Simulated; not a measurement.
# K2F4Ti, a composed functional: a self-consistent calculation at fixed positions

Program: an electronic-structure code (development build), plane waves with its own PAW datasets. The cell is a known structure type with other elements put in, at an estimated volume. It was generated, and needn't be a real material.

## Input

Lengths are in Å, energies in eV and positions fractional. Keys for the starting density, mixing and convergence are left out.

```yaml
crystal:
  lattice:
    - [0.0, 4.10547666, 0.0]
    - [4.10547666, 0.0, 0.0]
    - [2.05273782, 2.05273782, -6.63118454]
  atoms:
    - { symbol: K, position: [0.3538, 0.3538, 0.2924] }
    - { symbol: K, position: [0.6462, 0.6462, 0.7076] }
    - { symbol: F, position: [0.0, 0.5, 0.0] }
    - { symbol: F, position: [0.5, 0.0, 0.0] }
    - { symbol: Ti, position: [0.0, 0.0, 0.0] }
    - { symbol: F, position: [0.1546, 0.1546, 0.6908] }
    - { symbol: F, position: [0.8454, 0.8454, 0.3092] }
kpoints:
  mp_grid: { grid: [5, 5, 3], shift: [0.0, 0.0, 0.5] }
magnetization:
  spin_polarized: false
scf:
  occupations: { method: fermi_dirac }
  lower_state_search: "off"
hamiltonian:
  pseudopotentials: { kind: paw }
  xc: { exchange: { rpw86: 0.61, rpbe: 0.39 }, correlation: pbe }
basis:
  ecutwfc: 420
```

## Result

- Free energy: -8876.1411 eV per cell, -1268.0202 eV per atom (its zero depends on the PAW datasets)
- Energy extrapolated to zero smearing: -8876.0309 eV per cell
- Valence electrons: 58
- k-points at the start of the run: 24
- Spin: not polarised

Electrons near each atom are the smooth valence density's integral over a sphere (radii in Å: K 1.40, F 0.96, Ti 1.40). The spheres may overlap, only waves up to 11 Å⁻¹ are summed, and the values aren't ionic charges.

| Atom | Electrons |
|---|---|
| K 1 | 7.86 |
| K 2 | 7.86 |
| F 3 | 6.75 |
| F 4 | 6.75 |
| Ti 5 | 11.38 |
| F 6 | 6.71 |
| F 7 | 6.71 |

Long-wave Fourier components of the smooth valence density, as its integral over the cell times exp(-iG·r), in electrons:

| h k l | d, Å | Re | Im |
|---|---|---|---|
| 0 0 1 | 6.631 | 15.0 | 0.00 |
| 0 1 0 | 3.922 | 8.19 | 0.00 |
| 0 1 1 | 3.922 | 8.19 | 0.00 |
| 1 0 0 | 3.922 | 8.19 | 0.00 |
| 1 0 1 | 3.922 | 8.19 | 0.00 |
| 0 0 2 | 3.316 | 1.37 | 0.00 |
| 0 1 2 | 3.008 | 5.96 | 0.00 |
| 0 1 -1 | 3.008 | 5.95 | 0.00 |
| 1 0 2 | 3.008 | 5.96 | 0.00 |
| 1 0 -1 | 3.008 | 5.95 | 0.00 |
| 1 1 1 | 2.903 | 17.1 | 0.00 |
| 1 -1 0 | 2.903 | 17.1 | 0.00 |
| 1 1 0 | 2.659 | -9.71 | 0.00 |
| 1 1 2 | 2.659 | -9.71 | 0.00 |

This state isn't known to be the ground state.
